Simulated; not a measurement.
# Fe2Ge4Si2Li, LDA with spin-orbit coupling: a self-consistent calculation at fixed positions

Program: an electronic-structure code (development build), plane waves with its own PAW datasets. The cell is a known structure type with other elements put in, then strained and with its atoms displaced. It was generated, and needn't be a real material.

## Input

Lengths are in Å, energies in eV and positions fractional. Keys for the starting density, mixing and convergence are left out.

```yaml
crystal:
  lattice:
    - [3.873138, 0.08513, 0.002616]
    - [1.720291, -9.878621, -0.16274]
    - [-0.002757, -0.068063, -3.987695]
  atoms:
    - { symbol: Fe, position: [0.084177, 0.646081, 0.038366] }
    - { symbol: Fe, position: [0.765267, 0.322969, 0.976294] }
    - { symbol: Ge, position: [0.058503, 0.882871, 0.457315] }
    - { symbol: Ge, position: [0.983911, 0.103117, 0.451954] }
    - { symbol: Ge, position: [0.401216, 0.119804, 0.019596] }
    - { symbol: Ge, position: [0.553148, 0.878427, 0.968829] }
    - { symbol: Si, position: [0.37746, 0.406949, 0.407141] }
    - { symbol: Si, position: [0.850388, 0.576071, 0.436368] }
    - { symbol: Li, position: [0.94391, 0.998586, 0.991927] }
kpoints:
  mp_grid: { grid: [5, 2, 5], shift: [0.5, 0.5, 0.0] }
magnetization:
  noncollinear: true
  spin_orbit: true
scf:
  occupations: { method: methfessel_paxton, width: 0.2671 }
hamiltonian:
  pseudopotentials: { kind: paw_fr }
  xc: lda
basis:
  ecutwfc: 420
```

## Result

- Free energy: -27114.2775 eV per cell, -3012.6975 eV per atom (its zero depends on the PAW datasets)
- Energy extrapolated to zero smearing: -27114.2744 eV per cell
- Valence electrons: 99
- k-points at the start of the run: 25
- Spin: spinor wavefunctions, with every site's spin moment under 0.01 μB

Electrons near each atom are the smooth valence density's integral over a sphere (radii in Å: Fe 1.40, Ge 1.40, Si 1.40, Li 1.40). The spheres may overlap, only waves up to 11 Å⁻¹ are summed, and the values aren't ionic charges.

| Atom | Electrons |
|---|---|
| Fe 1 | 15.60 |
| Fe 2 | 15.32 |
| Ge 3 | 13.17 |
| Ge 4 | 13.30 |
| Ge 5 | 13.15 |
| Ge 6 | 13.02 |
| Si 7 | 3.12 |
| Si 8 | 3.57 |
| Li 9 | 4.48 |

Long-wave Fourier components of the smooth valence density, as its integral over the cell times exp(-iG·r), in electrons:

| h k l | d, Å | Re | Im |
|---|---|---|---|
| 0 1 0 | 9.910 | 20.6 | -0.87 |
| 0 2 0 | 4.955 | -1.58 | -1.73 |
| 0 0 1 | 3.986 | 25.1 | -8.43 |
| 1 0 0 | 3.830 | 16.0 | 1.79 |
| 1 1 0 | 3.768 | 8.86 | 2.93 |
| 0 1 1 | 3.742 | -7.28 | -3.74 |
| 0 1 -1 | 3.656 | -10.4 | -0.57 |
| 1 -1 0 | 3.405 | -14.1 | -12.8 |
| 0 3 0 | 3.303 | 2.18 | 5.53 |
| 1 2 0 | 3.278 | -16.8 | -17.5 |
| 0 2 1 | 3.158 | -18.9 | -4.11 |
| 0 2 -1 | 3.056 | -4.04 | -0.50 |
| 1 -2 0 | 2.832 | 18.4 | 6.21 |
| 1 0 -1 | 2.771 | -16.4 | 13.7 |

This state isn't known to be the ground state.
